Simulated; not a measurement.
# Te6Sr6, PBE: a self-consistent calculation at fixed positions

Program: an electronic-structure code (development build), plane waves with its own PAW datasets. The system is an isolated atom, molecule or cluster in a periodic box.

## Input

Lengths are in Å, energies in eV and positions fractional. Keys for the starting density, mixing and convergence are left out.

```yaml
crystal:
  lattice:
    - [17.556016, 0.0, 0.0]
    - [0.0, 17.556016, 0.0]
    - [0.0, 0.0, 17.556016]
  atoms:
    - { symbol: Te, position: [0.5, 0.5, 0.5] }
    - { symbol: Sr, position: [0.5, 0.676831733, 0.5] }
    - { symbol: Sr, position: [0.676831733, 0.5, 0.5] }
    - { symbol: Sr, position: [0.5, 0.5, 0.323168267] }
    - { symbol: Te, position: [0.5, 0.323168267, 0.323168267] }
    - { symbol: Sr, position: [0.5, 0.5, 0.676831733] }
    - { symbol: Sr, position: [0.323168267, 0.5, 0.5] }
    - { symbol: Sr, position: [0.5, 0.323168267, 0.5] }
    - { symbol: Te, position: [0.5, 0.676831733, 0.323168267] }
    - { symbol: Te, position: [0.676831733, 0.323168267, 0.5] }
    - { symbol: Te, position: [0.676831733, 0.5, 0.676831733] }
    - { symbol: Te, position: [0.676831733, 0.5, 0.323168267] }
kpoints:
  mp_grid: { grid: [1, 1, 1], shift: [0.0, 0.0, 0.0] }
magnetization:
  spin_polarized: false
scf:
  occupations: { method: fermi_dirac, width: 0.0122 }
  lower_state_search: "off"
hamiltonian:
  pseudopotentials: { kind: paw }
  xc: pbe
basis:
  ecutwfc: 420
```

## Result

- Free energy: -63148.6433 eV per cell, -5262.3869 eV per atom (its zero depends on the PAW datasets)
- Energy extrapolated to zero smearing: -63148.6307 eV per cell
- Valence electrons: 156
- k-points at the start of the run: 1
- Spin: not polarised

Electrons near each atom are the smooth valence density's integral over a sphere (radii in Å: Te 1.40, Sr 1.40). The spheres may overlap, only waves up to 11 Å⁻¹ are summed, and the values aren't ionic charges.

| Atom | Electrons |
|---|---|
| Te 1 | 14.34 |
| Sr 2 | 8.00 |
| Sr 3 | 8.08 |
| Sr 4 | 8.08 |
| Te 5 | 14.08 |
| Sr 6 | 8.00 |
| Sr 7 | 7.95 |
| Sr 8 | 8.06 |
| Te 9 | 14.08 |
| Te 10 | 14.05 |
| Te 11 | 14.09 |
| Te 12 | 14.05 |

Long-wave Fourier components of the smooth valence density, as its integral over the cell times exp(-iG·r), in electrons:

| h k l | d, Å | Re | Im |
|---|---|---|---|
| 0 0 1 | 17.556 | -106 | -28.8 |
| 0 1 0 | 17.556 | -115 | -14.4 |
| 1 0 0 | 17.556 | -115 | 43.0 |
| 0 1 1 | 12.414 | 77.4 | 26.5 |
| 0 1 -1 | 12.414 | 77.4 | 1.79 |
| 1 0 1 | 12.414 | 77.3 | 1.95 |
| 1 0 -1 | 12.414 | 77.4 | -54.8 |
| 1 1 0 | 12.414 | 94.0 | -28.2 |
| 1 -1 0 | 12.414 | 68.5 | -40.7 |
| 1 1 1 | 10.136 | -67.0 | -0.06 |
| 1 1 -1 | 10.136 | -67.1 | 24.3 |
| 1 -1 1 | 10.136 | -42.1 | 12.2 |
| 1 -1 -1 | 10.136 | -42.1 | 36.8 |
| 0 0 2 | 8.778 | 17.3 | 24.1 |

This state isn't known to be the ground state.
